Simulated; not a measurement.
# Re5Sr, a composed functional: a self-consistent calculation at fixed positions

Program: an electronic-structure code (development build), plane waves with its own PAW datasets. The cell is a known structure type with other elements put in, at an estimated volume. It was generated, and needn't be a real material.

## Input

Lengths are in Å, energies in eV and positions fractional. Keys for the starting density, mixing and convergence are left out.

```yaml
crystal:
  lattice:
    - [5.42246, 0.0, 0.0]
    - [-2.71123, 4.695988, 0.0]
    - [0.0, 0.0, 4.18254]
  atoms:
    - { symbol: Re, position: [0.3333, 0.6667, 0.0] }
    - { symbol: Re, position: [0.6666, 0.3333, 0.0] }
    - { symbol: Sr, position: [0.0, 0.0, 0.0] }
    - { symbol: Re, position: [0.5, 0.0, 0.5] }
    - { symbol: Re, position: [0.5, 0.5, 0.5] }
    - { symbol: Re, position: [0.0, 0.5, 0.5] }
kpoints:
  mp_grid: { grid: [4, 4, 4], shift: [0.0, 0.0, 0.0] }
magnetization:
  spin_polarized: false
scf:
  occupations: { method: gaussian, width: 0.0389 }
  lower_state_search: "off"
hamiltonian:
  pseudopotentials: { kind: paw }
  xc: { exchange: r2scan, correlation: pbesol }
basis:
  ecutwfc: 500
```

## Result

- Free energy: -58026.0459 eV per cell, -9671.0077 eV per atom (its zero depends on the PAW datasets)
- Energy extrapolated to zero smearing: -58026.0444 eV per cell
- Valence electrons: 85
- k-points at the start of the run: 21
- Spin: not polarised

Electrons near each atom are the smooth valence density's integral over a sphere (radii in Å: Re 1.40, Sr 1.40). The spheres may overlap, only waves up to 11 Å⁻¹ are summed, and the values aren't ionic charges.

| Atom | Electrons |
|---|---|
| Re 1 | 13.92 |
| Re 2 | 13.92 |
| Sr 3 | 8.27 |
| Re 4 | 13.99 |
| Re 5 | 13.99 |
| Re 6 | 13.99 |

Long-wave Fourier components of the smooth valence density, as its integral over the cell times exp(-iG·r), in electrons:

| h k l | d, Å | Re | Im |
|---|---|---|---|
| 1 0 0 | 4.696 | -16.1 | 0.00 |
| 1 -1 0 | 4.696 | -16.1 | 0.00 |
| 0 1 0 | 4.696 | -16.1 | 0.00 |
| 0 0 1 | 4.183 | -4.48 | 0.00 |
| 1 0 1 | 3.123 | 4.88 | 0.00 |
| 1 0 -1 | 3.123 | 4.88 | 0.00 |
| 1 -1 1 | 3.123 | 4.88 | 0.00 |
| 1 -1 -1 | 3.123 | 4.88 | 0.00 |
| 0 1 1 | 3.123 | 4.89 | 0.00 |
| 0 1 -1 | 3.123 | 4.89 | 0.00 |
| 2 -1 0 | 2.711 | 11.4 | 0.01 |
| 1 1 0 | 2.711 | 11.4 | 0.00 |
| 1 -2 0 | 2.711 | 11.4 | 0.00 |
| 2 0 0 | 2.348 | 15.3 | 0.00 |

This state isn't known to be the ground state.
